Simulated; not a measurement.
# Li4Fe2Si2O8, a composed functional: a self-consistent calculation at fixed positions

Program: an electronic-structure code (development build), plane waves with its own PAW datasets. The cell is a slab in vacuum. It was generated, and needn't be a real material.

## Input

Lengths are in Å, energies in eV and positions fractional. Keys for the starting density, mixing and convergence are left out.

```yaml
crystal:
  lattice:
    - [6.286276, 0.0, 0.0]
    - [0.171641, -7.304955, 0.0]
    - [0.0, 0.0, 20.52089213]
  atoms:
    - { symbol: Li, position: [0.768709, 0.587733, 0.50843968] }
    - { symbol: Li, position: [0.764334, 0.007105, 0.53684703] }
    - { symbol: Li, position: [0.263672, 0.588255, 0.50971429] }
    - { symbol: Li, position: [0.267809, 0.003794, 0.53872432] }
    - { symbol: Fe, position: [0.485355, 0.849761, 0.41767832] }
    - { symbol: Fe, position: [0.002319, 0.271852, 0.44440833] }
    - { symbol: Si, position: [0.001723, 0.856661, 0.41421201] }
    - { symbol: Si, position: [0.511413, 0.270836, 0.44824982] }
    - { symbol: O, position: [0.785822, 0.725556, 0.4255888] }
    - { symbol: O, position: [0.735043, 0.775097, 0.58578799] }
    - { symbol: O, position: [0.211142, 0.708522, 0.42528145] }
    - { symbol: O, position: [0.294197, 0.750227, 0.58492247] }
    - { symbol: O, position: [0.010761, 0.426895, 0.5325908] }
    - { symbol: O, position: [0.502694, 0.07794, 0.48333472] }
    - { symbol: O, position: [0.510278, 0.432502, 0.50978636] }
    - { symbol: O, position: [0.998972, 0.009543, 0.47939856] }
kpoints:
  mp_grid: { grid: [3, 3, 1], shift: [0.0, 0.0, 0.0] }
magnetization:
  spin_polarized: false
scf:
  occupations: { method: fermi_dirac, width: 0.1203 }
  lower_state_search: "off"
hamiltonian:
  pseudopotentials: { kind: paw }
  xc: { exchange: r2scan, correlation: pbe }
efield:
  axis: 3
  dipole_correction: true
  amplitude: 0.223
basis:
  ecutwfc: 500
```

## Result

- Free energy: -15604.9222 eV per cell, -975.3076 eV per atom (its zero depends on the PAW datasets)
- Energy extrapolated to zero smearing: -15604.6097 eV per cell
- Valence electrons: 100
- k-points at the start of the run: 5
- Spin: not polarised

Electrons near each atom are the smooth valence density's integral over a sphere (radii in Å: Li 1.40, Fe 1.40, Si 1.40, O 0.95). The spheres may overlap, only waves up to 11 Å⁻¹ are summed, and the values aren't ionic charges.

| Atom | Electrons |
|---|---|
| Li 1 | 3.35 |
| Li 2 | 3.24 |
| Li 3 | 3.59 |
| Li 4 | 2.96 |
| Fe 5 | 15.11 |
| Fe 6 | 15.02 |
| Si 7 | 5.10 |
| Si 8 | 4.78 |
| O 9 | 5.74 |
| O 10 | 5.27 |
| O 11 | 5.75 |
| O 12 | 5.28 |
| O 13 | 5.41 |
| O 14 | 5.86 |
| O 15 | 5.68 |
| O 16 | 5.76 |

Long-wave Fourier components of the smooth valence density, as its integral over the cell times exp(-iG·r), in electrons:

| h k l | d, Å | Re | Im |
|---|---|---|---|
| 0 0 1 | 20.521 | -91.8 | -13.7 |
| 0 0 2 | 10.260 | 69.8 | 23.8 |
| 0 1 0 | 7.305 | 7.51 | 14.1 |
| 0 1 1 | 6.882 | -5.77 | -15.1 |
| 0 1 -1 | 6.882 | -6.70 | -5.74 |
| 0 0 3 | 6.840 | -40.6 | -28.1 |
| 1 0 0 | 6.285 | 0.54 | -0.98 |
| 1 0 1 | 6.009 | -1.85 | 0.81 |
| 1 0 -1 | 6.009 | -0.51 | 0.84 |
| 0 1 2 | 5.951 | 2.54 | 8.80 |
| 0 1 -2 | 5.951 | 3.33 | -7.40 |
| 1 0 2 | 5.359 | 3.92 | -0.04 |
| 1 0 -2 | 5.359 | 1.71 | -0.80 |
| 0 0 4 | 5.130 | 12.2 | 26.3 |

This state isn't known to be the ground state.
